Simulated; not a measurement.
# LuS2Tl, r2SCAN0: a self-consistent calculation at fixed positions

Program: an electronic-structure code (development build), plane waves with its own PAW datasets. The cell is a known structure type with other elements put in, at an estimated volume. It was generated, and needn't be a real material.

## Input

Lengths are in Å, energies in eV and positions fractional. Keys for the starting density, mixing and convergence are left out.

```yaml
crystal:
  lattice:
    - [1.884818, 3.264593, 0.0]
    - [-1.884818, 3.264593, 0.0]
    - [0.0, -2.176395, 7.190426]
  atoms:
    - { symbol: Lu, position: [0.5, 0.5, 0.5] }
    - { symbol: S, position: [0.2303, 0.2303, 0.6909] }
    - { symbol: S, position: [0.7697, 0.7697, 0.3091] }
    - { symbol: Tl, position: [0.0, 0.0, 0.0] }
kpoints:
  mp_grid: { grid: [3, 3, 2], shift: [0, 0, 0] }
magnetization:
  spin_polarized: false
scf:
  occupations: { method: fermi_dirac }
hamiltonian:
  pseudopotentials: { kind: paw }
  xc: r2scan0
basis:
  ecutwfc: 500
```

## Result

The hybrid ran on the mesh above. Its free energy and density were then corrected to a 6×6×3 mesh, by adding the change that an r2SCAN run showed between the two meshes.

- Free energy: -28012.6783 eV per cell, -7003.1696 eV per atom (its zero depends on the PAW datasets)
- Valence electrons: 50
- k-points at the start of the run: 8
- Spin: not polarised

Electrons near each atom are the smooth valence density's integral over a sphere (radii in Å: Lu 1.40, S 1.32, Tl 1.40). The spheres may overlap, only waves up to 11 Å⁻¹ are summed, and the values aren't ionic charges.

| Atom | Electrons |
|---|---|
| Lu 1 | 23.07 |
| S 2 | 5.56 |
| S 3 | 5.56 |
| Tl 4 | 11.19 |

Long-wave Fourier components of the smooth valence density, as its integral over the cell times exp(-iG·r), in electrons:

| h k l | d, Å | Re | Im |
|---|---|---|---|
| 0 0 1 | 7.190 | -15.4 | 0.00 |
| 0 0 2 | 3.595 | 21.9 | 0.00 |
| 0 1 0 | 3.228 | -9.63 | 0.00 |
| 1 1 -1 | 3.228 | -9.62 | 0.00 |
| 1 0 0 | 3.228 | -9.63 | 0.00 |
| 0 1 -1 | 3.125 | 19.2 | 0.00 |
| 1 1 0 | 3.125 | 19.2 | 0.00 |
| 1 0 -1 | 3.125 | 19.2 | 0.00 |
| 0 1 1 | 2.793 | 27.1 | 0.00 |
| 1 1 -2 | 2.793 | 27.1 | 0.00 |
| 1 0 1 | 2.793 | 27.1 | 0.00 |
| 0 1 -2 | 2.603 | -7.45 | 0.00 |
| 1 1 1 | 2.603 | -7.45 | 0.00 |
| 1 0 -2 | 2.603 | -7.45 | 0.00 |

This state isn't known to be the ground state.
